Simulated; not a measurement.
# Ba2Be4S4, PBE: a self-consistent calculation at fixed positions

Program: an electronic-structure code (development build), plane waves with its own PAW datasets. The cell is a known structure type with other elements put in, at an estimated volume. It was generated, and needn't be a real material.

## Input

Lengths are in Å, energies in eV and positions fractional. Keys for the starting density, mixing and convergence are left out.

```yaml
crystal:
  lattice:
    - [0.0, 5.944658, 0.0]
    - [5.944658, 0.0, 0.0]
    - [2.972329, 2.972329, -5.948267]
  atoms:
    - { symbol: Ba, position: [0.375, 0.625, 0.75] }
    - { symbol: Ba, position: [0.625, 0.375, 0.25] }
    - { symbol: Be, position: [0.0, 0.5, 0.5] }
    - { symbol: Be, position: [0.5, 0.0, 0.0] }
    - { symbol: Be, position: [0.0, 0.0, 0.5] }
    - { symbol: Be, position: [0.0, 0.0, 0.0] }
    - { symbol: S, position: [0.1303, 0.3803, 0.2394] }
    - { symbol: S, position: [0.3803, 0.1303, 0.7394] }
    - { symbol: S, position: [0.8697, 0.6197, 0.7606] }
    - { symbol: S, position: [0.6197, 0.8697, 0.2606] }
kpoints:
  mp_grid: { grid: [4, 4, 3], shift: [0.0, 0.0, 0.0] }
magnetization:
  spin_polarized: false
scf:
  occupations: { method: fermi_dirac, width: 0.0254 }
  lower_state_search: "off"
hamiltonian:
  pseudopotentials: { kind: paw }
  xc: pbe
basis:
  ecutwfc: 420
```

## Result

- Free energy: -15881.9830 eV per cell, -1588.1983 eV per atom (its zero depends on the PAW datasets)
- Energy extrapolated to zero smearing: -15881.9737 eV per cell
- Valence electrons: 52
- k-points at the start of the run: 17
- Spin: not polarised

Electrons near each atom are the smooth valence density's integral over a sphere (radii in Å: Ba 1.40, Be 1.31, S 1.32). The spheres may overlap, only waves up to 11 Å⁻¹ are summed, and the values aren't ionic charges.

| Atom | Electrons |
|---|---|
| Ba 1 | 7.52 |
| Ba 2 | 7.52 |
| Be 3 | 1.64 |
| Be 4 | 1.64 |
| Be 5 | 1.64 |
| Be 6 | 1.64 |
| S 7 | 5.42 |
| S 8 | 5.42 |
| S 9 | 5.42 |
| S 10 | 5.42 |

Long-wave Fourier components of the smooth valence density, as its integral over the cell times exp(-iG·r), in electrons:

| h k l | d, Å | Re | Im |
|---|---|---|---|
| 0 1 0 | 5.318 | -7.53 | 0.00 |
| 0 1 1 | 5.318 | -7.53 | 0.00 |
| 1 0 0 | 5.318 | -7.53 | 0.00 |
| 1 0 1 | 5.318 | 7.53 | 0.00 |
| 1 1 0 | 3.433 | -4.27 | 0.00 |
| 1 1 2 | 3.433 | 4.25 | 0.00 |
| 1 -1 1 | 3.433 | 4.26 | 0.00 |
| 1 -1 -1 | 3.433 | -4.26 | 0.00 |
| 0 1 2 | 3.299 | 6.09 | 0.00 |
| 0 1 -1 | 3.299 | 6.10 | 0.00 |
| 1 0 2 | 3.299 | 6.09 | 0.00 |
| 1 0 -1 | 3.299 | -6.10 | 0.00 |
| 0 0 2 | 2.974 | -15.7 | 0.00 |
| 0 2 1 | 2.972 | 17.3 | 0.00 |

This state isn't known to be the ground state.
